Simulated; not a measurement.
# Cs4Si2C4, r2SCAN: a self-consistent calculation at fixed positions

Program: an electronic-structure code (development build), plane waves with its own PAW datasets. The cell is a known structure type with other elements put in, then strained and with its atoms displaced. It was generated, and needn't be a real material.

## Input

Lengths are in Å, energies in eV and positions fractional. Keys for the starting density, mixing and convergence are left out.

```yaml
crystal:
  lattice:
    - [0.181189, 0.093608, 5.954041]
    - [6.674882, -3.464126, 3.125381]
    - [6.486503, 3.450427, -2.71827]
  atoms:
    - { symbol: Cs, position: [0.334256, 0.011909, 0.689473] }
    - { symbol: Cs, position: [0.660104, 0.986317, 0.309282] }
    - { symbol: Cs, position: [0.157186, 0.689075, 0.013101] }
    - { symbol: Cs, position: [0.83317, 0.315123, 0.985696] }
    - { symbol: Si, position: [0.243006, 0.507541, 0.499692] }
    - { symbol: Si, position: [0.750033, 0.503801, 0.490715] }
    - { symbol: C, position: [0.350973, 0.73728, 0.450679] }
    - { symbol: C, position: [0.648843, 0.259673, 0.556487] }
    - { symbol: C, position: [0.143705, 0.442852, 0.732825] }
    - { symbol: C, position: [0.848439, 0.563453, 0.259511] }
kpoints:
  mp_grid: { grid: [4, 3, 3], shift: [0.5, 0.0, 0.0] }
magnetization:
  spin_polarized: false
scf:
  occupations: { method: fermi_dirac, width: 0.0347 }
  lower_state_search: "off"
hamiltonian:
  pseudopotentials: { kind: paw }
  xc: r2scan
basis:
  ecutwfc: 500
```

## Result

- Free energy: -25017.8781 eV per cell, -2501.7878 eV per atom (its zero depends on the PAW datasets)
- Energy extrapolated to zero smearing: -25017.8557 eV per cell
- Valence electrons: 60
- k-points at the start of the run: 18
- Spin: not polarised

Electrons near each atom are the smooth valence density's integral over a sphere (radii in Å: Cs 1.40, Si 1.40, C 1.06). The spheres may overlap, only waves up to 11 Å⁻¹ are summed, and the values aren't ionic charges.

| Atom | Electrons |
|---|---|
| Cs 1 | 6.70 |
| Cs 2 | 6.70 |
| Cs 3 | 6.70 |
| Cs 4 | 6.70 |
| Si 5 | 3.42 |
| Si 6 | 3.41 |
| C 7 | 3.35 |
| C 8 | 3.32 |
| C 9 | 3.40 |
| C 10 | 3.41 |

Long-wave Fourier components of the smooth valence density, as its integral over the cell times exp(-iG·r), in electrons:

| h k l | d, Å | Re | Im |
|---|---|---|---|
| 0 1 1 | 6.571 | 4.06 | -0.05 |
| 0 1 0 | 6.191 | -5.06 | 0.48 |
| 0 0 1 | 6.173 | -5.01 | 0.00 |
| 1 1 0 | 5.545 | -0.19 | -0.03 |
| 1 0 -1 | 5.295 | -0.53 | 0.24 |
| 1 0 0 | 4.604 | 0.23 | 0.16 |
| 1 1 -1 | 4.463 | -0.35 | -0.24 |
| 1 1 1 | 3.854 | 5.67 | 0.36 |
| 1 2 0 | 3.778 | -5.27 | -0.22 |
| 0 2 1 | 3.720 | -10.7 | 0.31 |
| 0 1 2 | 3.709 | -10.6 | 0.12 |
| 1 -1 -1 | 3.693 | -4.74 | -0.22 |
| 1 2 1 | 3.635 | -0.40 | 0.20 |
| 1 0 -2 | 3.612 | 5.24 | 0.00 |

This state isn't known to be the ground state.
